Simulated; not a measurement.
# InBr, revPBE0: a self-consistent calculation at fixed positions

Program: an electronic-structure code (development build), plane waves with its own PAW datasets. The cell is a known structure type with other elements put in, then strained and with its atoms displaced. It was generated, and needn't be a real material.

## Input

Lengths are in Å, energies in eV and positions fractional. Keys for the starting density, mixing and convergence are left out.

```yaml
crystal:
  lattice:
    - [4.008418, 0.045742, 0.061249]
    - [0.045742, 3.995049, -0.086787]
    - [0.061249, -0.086787, 3.903898]
  atoms:
    - { symbol: In, position: [0.972521, 0.085427, 0.940578] }
    - { symbol: Br, position: [0.465563, 0.465259, 0.485639] }
kpoints:
  mp_grid: { grid: [3, 3, 3], shift: [0, 0, 0] }
magnetization:
  spin_polarized: false
scf:
  occupations: { method: methfessel_paxton, width: 0.2483 }
hamiltonian:
  pseudopotentials: { kind: paw }
  xc: revpbe0
basis:
  ecutwfc: 420
```

## Result

The hybrid ran on the mesh above. Its free energy and density were then corrected to a 5×5×5 mesh, by adding the change that a revPBE run showed between the two meshes.

- Free energy: -8395.0747 eV per cell, -4197.5374 eV per atom (its zero depends on the PAW datasets)
- Valence electrons: 20
- k-points at the start of the run: 14
- Spin: not polarised

Electrons near each atom are the smooth valence density's integral over a sphere (radii in Å: In 1.40, Br 1.40). The spheres may overlap, only waves up to 11 Å⁻¹ are summed, and the values aren't ionic charges.

| Atom | Electrons |
|---|---|
| In 1 | 11.23 |
| Br 2 | 6.08 |

Long-wave Fourier components of the smooth valence density, as the integral over the cell of the density times exp(-iG·r), in electrons:

| h k l | d, Å | Re | Im |
|---|---|---|---|
| 1 0 0 | 4.006 | 4.84 | 0.65 |
| 0 1 0 | 3.991 | 3.72 | -5.61 |
| 0 0 1 | 3.900 | 4.26 | 2.92 |
| 1 1 0 | 2.862 | 9.16 | -1.43 |
| 0 1 -1 | 2.853 | 7.05 | -5.33 |
| 1 0 1 | 2.840 | 8.62 | 4.51 |
| 1 -1 0 | 2.794 | 7.89 | 4.59 |
| 1 0 -1 | 2.751 | 9.23 | -1.08 |
| 0 1 1 | 2.729 | 9.10 | -0.39 |
| 1 -1 1 | 2.331 | 1.35 | 5.07 |
| 1 1 -1 | 2.317 | 3.02 | -4.40 |
| 1 1 1 | 2.297 | 4.62 | -0.62 |
| 1 -1 -1 | 2.216 | 4.06 | 1.93 |
| 2 0 0 | 2.003 | 5.18 | 1.93 |

This state isn't known to be the ground state.
